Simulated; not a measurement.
# C8Ho4, PBE: a self-consistent calculation at fixed positions

Program: an electronic-structure code (development build), plane waves with its own PAW datasets. The cell is disordered. It was generated, and needn't be a real material.

## Input

Lengths are in Å, energies in eV and positions fractional. Keys for the starting density, mixing and convergence are left out.

```yaml
crystal:
  lattice:
    - [5.587814, 0.698543, -0.321952]
    - [-0.648321, 5.273808, -0.128064]
    - [0.046079, 0.545007, 5.331591]
  atoms:
    - { symbol: C, position: [0.449567, 0.55218, 0.565707] }
    - { symbol: C, position: [0.18008, 0.694271, 0.615738] }
    - { symbol: Ho, position: [0.51918, 0.065794, 0.748008] }
    - { symbol: Ho, position: [0.615843, 0.344911, 0.228299] }
    - { symbol: Ho, position: [0.086857, 0.600996, 0.050256] }
    - { symbol: Ho, position: [0.10172, 0.077723, 0.351525] }
    - { symbol: C, position: [0.843363, 0.807142, 0.61345] }
    - { symbol: C, position: [0.15725, 0.323917, 0.716334] }
    - { symbol: C, position: [0.480931, 0.622008, 0.874571] }
    - { symbol: C, position: [0.434723, 0.868417, 0.163559] }
    - { symbol: C, position: [0.707449, 0.781714, 0.315959] }
    - { symbol: C, position: [0.857989, 0.322152, 0.617231] }
kpoints:
  mp_grid: { grid: [3, 4, 4], shift: [0.5, 0.5, 0.0] }
magnetization:
  spin_polarized: false
scf:
  occupations: { method: fermi_dirac }
  lower_state_search: "off"
hamiltonian:
  pseudopotentials: { kind: paw }
  xc: pbe
basis:
  ecutwfc: 420
```

## Result

- Free energy: -47259.3047 eV per cell, -3938.2754 eV per atom (its zero depends on the PAW datasets)
- Energy extrapolated to zero smearing: -47258.2271 eV per cell
- Valence electrons: 116
- k-points at the start of the run: 24
- Spin: not polarised

Electrons near each atom are the smooth valence density's integral over a sphere (radii in Å: C 1.06, Ho 1.40). The spheres may overlap, only waves up to 11 Å⁻¹ are summed, and the values aren't ionic charges.

| Atom | Electrons |
|---|---|
| C 1 | 3.59 |
| C 2 | 3.61 |
| Ho 3 | 19.20 |
| Ho 4 | 19.25 |
| Ho 5 | 19.16 |
| Ho 6 | 19.29 |
| C 7 | 3.45 |
| C 8 | 3.58 |
| C 9 | 3.60 |
| C 10 | 3.57 |
| C 11 | 3.60 |
| C 12 | 3.50 |

Long-wave Fourier components of the smooth valence density, as the integral over the cell of the density times exp(-iG·r), in electrons:

| h k l | d, Å | Re | Im |
|---|---|---|---|
| 1 0 0 | 5.637 | -4.85 | -5.93 |
| 0 0 1 | 5.341 | -0.02 | -11.9 |
| 0 1 0 | 5.300 | 2.12 | -10.3 |
| 1 0 -1 | 3.949 | -2.21 | 10.9 |
| 0 1 1 | 3.914 | -25.1 | 20.0 |
| 1 1 0 | 3.873 | 2.60 | 8.79 |
| 1 -1 0 | 3.849 | -14.6 | -15.5 |
| 1 0 1 | 3.809 | 0.89 | -16.7 |
| 0 1 -1 | 3.627 | -12.3 | 1.42 |
| 1 -1 -1 | 3.248 | -9.07 | 15.5 |
| 1 1 1 | 3.182 | -19.5 | -7.99 |
| 1 1 -1 | 3.090 | 3.96 | 41.8 |
| 1 -1 1 | 3.011 | -35.5 | -18.3 |
| 2 0 0 | 2.818 | 23.5 | -37.3 |

This state isn't known to be the ground state. Spin polarisation was switched off, and a magnetic state may lie much lower.
